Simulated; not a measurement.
# La2Rh4, r2SCAN: a self-consistent calculation at fixed positions

Program: an electronic-structure code (development build), plane waves with its own PAW datasets. The cell is a known structure type with other elements put in, at an estimated volume. It was generated, and needn't be a real material.

## Input

Lengths are in Å, energies in eV and positions fractional. Keys for the starting density, mixing and convergence are left out.

```yaml
crystal:
  lattice:
    - [0.0, 4.32227085, 4.32227085]
    - [4.32227085, 0.0, 4.32227085]
    - [4.32227085, 4.32227085, 0.0]
  atoms:
    - { symbol: La, position: [0.125, 0.125, 0.125] }
    - { symbol: La, position: [0.875, 0.875, 0.875] }
    - { symbol: Rh, position: [0.5, 0.5, 0.5] }
    - { symbol: Rh, position: [0.0, 0.5, 0.5] }
    - { symbol: Rh, position: [0.5, 0.5, 0.0] }
    - { symbol: Rh, position: [0.5, 0.0, 0.5] }
kpoints:
  mp_grid: { grid: [4, 4, 4], shift: [0.0, 0.0, 0.0] }
magnetization:
  spin_polarized: false
scf:
  occupations: { method: gaussian, width: 0.0836 }
  lower_state_search: "off"
hamiltonian:
  pseudopotentials: { kind: paw }
  xc: r2scan
basis:
  ecutwfc: 500
```

## Result

- Free energy: -38189.7623 eV per cell, -6364.9604 eV per atom (its zero depends on the PAW datasets)
- Energy extrapolated to zero smearing: -38189.7487 eV per cell
- Valence electrons: 90
- k-points at the start of the run: 8
- Spin: not polarised

Electrons near each atom are the smooth valence density's integral over a sphere (radii in Å: La 1.40, Rh 1.40). The spheres may overlap, only waves up to 11 Å⁻¹ are summed, and the values aren't ionic charges.

| Atom | Electrons |
|---|---|
| La 1 | 8.05 |
| La 2 | 8.05 |
| Rh 3 | 15.85 |
| Rh 4 | 15.85 |
| Rh 5 | 15.85 |
| Rh 6 | 15.85 |

Long-wave Fourier components of the smooth valence density, as its integral over the cell times exp(-iG·r), in electrons:

| h k l | d, Å | Re | Im |
|---|---|---|---|
| 0 0 1 | 4.991 | -18.5 | 0.00 |
| 0 1 0 | 4.991 | -18.5 | 0.00 |
| 1 0 0 | 4.991 | -18.5 | 0.00 |
| 1 1 1 | 4.991 | 18.5 | 0.00 |
| 1 2 1 | 3.056 | -7.96 | 0.00 |
| 2 1 1 | 3.056 | -7.96 | 0.00 |
| 0 1 -1 | 3.056 | 7.96 | 0.00 |
| 1 0 -1 | 3.056 | 7.96 | 0.00 |
| 1 1 2 | 3.056 | -7.96 | 0.00 |
| 1 -1 0 | 3.056 | 7.96 | 0.00 |
| 0 1 2 | 2.606 | -23.1 | 0.00 |
| 0 2 1 | 2.606 | -23.1 | 0.00 |
| 1 0 2 | 2.606 | -23.1 | 0.00 |
| 1 1 -1 | 2.606 | 23.1 | 0.00 |

This state isn't known to be the ground state.
